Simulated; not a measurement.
# Pt2CdSr2, PBE: a self-consistent calculation at fixed positions

Program: an electronic-structure code (development build), plane waves with its own PAW datasets. The cell is strained, with displaced atoms. It was generated, and needn't be a real material.

## Input

Lengths are in Å, energies in eV and positions fractional. Keys for the starting density, mixing and convergence are left out.

```yaml
crystal:
  lattice:
    - [-2.064002, 2.930282, 4.60581]
    - [4.33141, -0.002626, 0.102644]
    - [2.060584, 2.94855, -4.619308]
  atoms:
    - { symbol: Pt, position: [0.760486, 0.510631, 0.760794] }
    - { symbol: Pt, position: [0.249643, 0.517652, 0.247898] }
    - { symbol: Cd, position: [0.008066, 0.958091, 0.996557] }
    - { symbol: Sr, position: [0.68218, 0.178527, 0.306043] }
    - { symbol: Sr, position: [0.30635, 0.774857, 0.696739] }
kpoints:
  mp_grid: { grid: [4, 5, 4], shift: [0.0, 0.5, 0.0] }
magnetization:
  spin_polarized: false
scf:
  occupations: { method: fermi_dirac }
  lower_state_search: "off"
hamiltonian:
  pseudopotentials: { kind: paw }
  xc: pbe
basis:
  ecutwfc: 420
```

## Result

- Free energy: -40391.3856 eV per cell, -8078.2771 eV per atom (its zero depends on the PAW datasets)
- Energy extrapolated to zero smearing: -40391.3544 eV per cell
- Valence electrons: 76
- k-points at the start of the run: 42
- Spin: not polarised

Electrons near each atom are the smooth valence density's integral over a sphere (radii in Å: Pt 1.40, Cd 1.40, Sr 1.40). The spheres may overlap, only waves up to 11 Å⁻¹ are summed, and the values aren't ionic charges.

| Atom | Electrons |
|---|---|
| Pt 1 | 17.08 |
| Pt 2 | 17.09 |
| Cd 3 | 19.24 |
| Sr 4 | 8.10 |
| Sr 5 | 8.12 |

Long-wave Fourier components of the smooth valence density, as its integral over the cell times exp(-iG·r), in electrons:

| h k l | d, Å | Re | Im |
|---|---|---|---|
| 0 0 1 | 4.982 | 13.4 | 0.39 |
| 1 0 0 | 4.962 | 12.5 | -1.10 |
| 1 0 -1 | 4.660 | 35.7 | -1.81 |
| 0 1 0 | 3.996 | -8.03 | 7.06 |
| 1 -1 -1 | 3.858 | -6.72 | -7.87 |
| 1 -1 0 | 3.487 | 1.82 | -3.42 |
| 0 1 1 | 3.484 | 2.90 | 2.69 |
| 1 0 1 | 2.939 | 1.04 | 1.13 |
| 0 1 -1 | 2.847 | 18.2 | 4.24 |
| 1 1 0 | 2.837 | 19.0 | 3.94 |
| 1 0 -2 | 2.752 | 20.8 | -0.78 |
| 1 -1 -2 | 2.745 | 17.2 | -5.00 |
| 2 0 -1 | 2.742 | 20.4 | -0.97 |
| 2 -1 -1 | 2.740 | 16.3 | -5.15 |

This state isn't known to be the ground state.
